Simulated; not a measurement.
# Cd2Li2, r2SCAN: a self-consistent calculation at fixed positions

Program: an electronic-structure code (development build), plane waves with its own PAW datasets. The cell is a known structure type with other elements put in, then strained and with its atoms displaced. It was generated, and needn't be a real material.

## Input

Lengths are in Å, energies in eV and positions fractional. Keys for the starting density, mixing and convergence are left out.

```yaml
crystal:
  lattice:
    - [-0.118104, 3.275711, 3.424534]
    - [3.339966, -0.148753, 3.455183]
    - [3.409778, 3.376172, -0.218565]
  atoms:
    - { symbol: Cd, position: [0.477285, 0.545338, 0.514284] }
    - { symbol: Cd, position: [0.744392, 0.713705, 0.730423] }
    - { symbol: Li, position: [0.029374, 0.040969, 0.993128] }
    - { symbol: Li, position: [0.253628, 0.263415, 0.237435] }
kpoints:
  mp_grid: { grid: [5, 5, 4], shift: [0.0, 0.0, 0.0] }
magnetization:
  spin_polarized: false
scf:
  occupations: { method: fermi_dirac }
  lower_state_search: "off"
hamiltonian:
  pseudopotentials: { kind: paw }
  xc: r2scan
basis:
  ecutwfc: 500
```

## Result

- Free energy: -16947.0816 eV per cell, -4236.7704 eV per atom (its zero depends on the PAW datasets)
- Energy extrapolated to zero smearing: -16947.0582 eV per cell
- Valence electrons: 46
- k-points at the start of the run: 51
- Spin: not polarised

Electrons near each atom are the smooth valence density's integral over a sphere (radii in Å: Cd 1.40, Li 1.40). The spheres may overlap, only waves up to 11 Å⁻¹ are summed, and the values aren't ionic charges.

| Atom | Electrons |
|---|---|
| Cd 1 | 18.80 |
| Cd 2 | 18.81 |
| Li 3 | 2.53 |
| Li 4 | 2.52 |

Long-wave Fourier components of the smooth valence density, as its integral over the cell times exp(-iG·r), in electrons:

| h k l | d, Å | Re | Im |
|---|---|---|---|
| 0 0 1 | 4.138 | -15.6 | 15.2 |
| 0 1 0 | 4.034 | -16.9 | 17.2 |
| 1 0 0 | 3.985 | -14.1 | 11.0 |
| 1 1 1 | 3.809 | -7.20 | -9.47 |
| 1 1 0 | 3.538 | 0.19 | -6.64 |
| 0 1 1 | 3.430 | -0.17 | -10.8 |
| 1 0 1 | 3.393 | 0.14 | -1.89 |
| 0 1 -1 | 2.543 | 26.5 | -1.80 |
| 1 0 -1 | 2.533 | 26.4 | 1.14 |
| 1 -1 0 | 2.433 | 24.7 | 2.75 |
| 1 2 1 | 2.398 | 21.8 | -0.24 |
| 1 1 2 | 2.392 | 23.5 | 1.43 |
| 2 1 1 | 2.365 | 24.0 | 2.57 |
| 1 1 -1 | 2.195 | -10.6 | 8.44 |

This state isn't known to be the ground state.
